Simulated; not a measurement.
# La2S2F2Ag2, r2SCAN: a self-consistent calculation at fixed positions

Program: an electronic-structure code (development build), plane waves with its own PAW datasets. The cell is a known structure type with other elements put in, at an estimated volume. It was generated, and needn't be a real material.

## Input

Lengths are in Å, energies in eV and positions fractional. Keys for the starting density, mixing and convergence are left out.

```yaml
crystal:
  lattice:
    - [4.140939, 0.0, 0.0]
    - [0.0, 4.140939, 0.0]
    - [0.0, 0.0, 9.227768]
  atoms:
    - { symbol: La, position: [0.25, 0.25, 0.13612] }
    - { symbol: La, position: [0.75, 0.75, 0.86388] }
    - { symbol: S, position: [0.25, 0.25, 0.69432] }
    - { symbol: S, position: [0.75, 0.75, 0.30568] }
    - { symbol: F, position: [0.75, 0.25, 0.0] }
    - { symbol: F, position: [0.25, 0.75, 0.0] }
    - { symbol: Ag, position: [0.75, 0.25, 0.5] }
    - { symbol: Ag, position: [0.25, 0.75, 0.5] }
kpoints:
  mp_grid: { grid: [4, 4, 2], shift: [0.5, 0.5, 0.5] }
magnetization:
  spin_polarized: false
scf:
  occupations: { method: gaussian, width: 0.0819 }
  lower_state_search: "off"
hamiltonian:
  pseudopotentials: { kind: paw }
  xc: r2scan
basis:
  ecutwfc: 500
```

## Result

- Free energy: -31177.8237 eV per cell, -3897.2280 eV per atom (its zero depends on the PAW datasets)
- Energy extrapolated to zero smearing: -31177.8218 eV per cell
- Valence electrons: 86
- k-points at the start of the run: 3
- Spin: not polarised

Electrons near each atom are the smooth valence density's integral over a sphere (radii in Å: La 1.40, S 1.32, F 0.96, Ag 1.40). The spheres may overlap, only waves up to 11 Å⁻¹ are summed, and the values aren't ionic charges.

| Atom | Electrons |
|---|---|
| La 1 | 8.17 |
| La 2 | 8.17 |
| S 3 | 5.27 |
| S 4 | 5.27 |
| F 5 | 6.80 |
| F 6 | 6.80 |
| Ag 7 | 18.02 |
| Ag 8 | 18.02 |

Long-wave Fourier components of the smooth valence density, as its integral over the cell times exp(-iG·r), in electrons:

| h k l | d, Å | Re | Im |
|---|---|---|---|
| 0 0 1 | 9.228 | -13.9 | 0.00 |
| 0 0 2 | 4.614 | 35.6 | 0.00 |
| 0 1 1 | 3.778 | -1.41 | 0.00 |
| 0 1 -1 | 3.778 | 1.41 | 0.00 |
| 1 0 1 | 3.778 | -1.41 | 0.00 |
| 1 0 -1 | 3.778 | 1.41 | 0.00 |
| 0 1 2 | 3.082 | -11.7 | 0.00 |
| 0 1 -2 | 3.082 | 11.7 | 0.00 |
| 1 0 2 | 3.082 | -11.7 | 0.00 |
| 1 0 -2 | 3.082 | 11.7 | 0.00 |
| 0 0 3 | 3.076 | -17.0 | 0.00 |
| 1 1 0 | 2.928 | 22.9 | 0.00 |
| 1 -1 0 | 2.928 | -22.9 | 0.00 |
| 1 1 1 | 2.791 | -16.6 | 0.00 |

This state isn't known to be the ground state.
